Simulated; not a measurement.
# Ti2ErP2, a composed functional: a self-consistent calculation at fixed positions

Program: an electronic-structure code (development build), plane waves with its own PAW datasets. The cell is a known structure type with other elements put in, at an estimated volume. It was generated, and needn't be a real material.

## Input

Lengths are in Å, energies in eV and positions fractional. Keys for the starting density, mixing and convergence are left out.

```yaml
crystal:
  lattice:
    - [0.0, 3.92511724, 0.0]
    - [3.92511724, 0.0, 0.0]
    - [1.96255813, 1.96255813, -4.74801865]
  atoms:
    - { symbol: Ti, position: [0.75, 0.25, 0.5] }
    - { symbol: Ti, position: [0.25, 0.75, 0.5] }
    - { symbol: Er, position: [0.0, 0.0, 0.0] }
    - { symbol: P, position: [0.376, 0.376, 0.248] }
    - { symbol: P, position: [0.624, 0.624, 0.752] }
kpoints:
  mp_grid: { grid: [5, 5, 4], shift: [0.5, 0.5, 0.5] }
magnetization:
  spin_polarized: false
scf:
  occupations: { method: fermi_dirac, width: 0.0164 }
  lower_state_search: "off"
hamiltonian:
  pseudopotentials: { kind: paw }
  xc: { exchange: slater, correlation: pbe }
basis:
  ecutwfc: 420
```

## Result

- Free energy: -18064.6124 eV per cell, -3612.9225 eV per atom (its zero depends on the PAW datasets)
- Energy extrapolated to zero smearing: -18064.5990 eV per cell
- Valence electrons: 56
- k-points at the start of the run: 30
- Spin: not polarised

Electrons near each atom are the smooth valence density's integral over a sphere (radii in Å: Ti 1.40, Er 1.40, P 1.39). The spheres may overlap, only waves up to 11 Å⁻¹ are summed, and the values aren't ionic charges.

| Atom | Electrons |
|---|---|
| Ti 1 | 11.79 |
| Ti 2 | 11.79 |
| Er 3 | 20.19 |
| P 4 | 5.27 |
| P 5 | 5.27 |

Long-wave Fourier components of the smooth valence density, as its integral over the cell times exp(-iG·r), in electrons:

| h k l | d, Å | Re | Im |
|---|---|---|---|
| 0 0 1 | 4.748 | -1.13 | 0.00 |
| 0 1 0 | 3.627 | 12.7 | 0.00 |
| 0 1 1 | 3.627 | 12.7 | 0.00 |
| 1 0 0 | 3.627 | 12.7 | 0.00 |
| 1 0 1 | 3.627 | 12.7 | 0.00 |
| 1 1 1 | 2.776 | 2.99 | 0.00 |
| 1 -1 0 | 2.776 | 2.99 | 0.00 |
| 0 1 2 | 2.464 | 14.0 | 0.00 |
| 0 1 -1 | 2.464 | 14.0 | 0.00 |
| 1 0 2 | 2.464 | 14.0 | 0.00 |
| 1 0 -1 | 2.464 | 14.0 | 0.00 |
| 1 1 0 | 2.396 | 24.1 | 0.00 |
| 1 1 2 | 2.396 | 24.1 | 0.00 |
| 1 -1 1 | 2.396 | 24.1 | 0.00 |

This state isn't known to be the ground state.
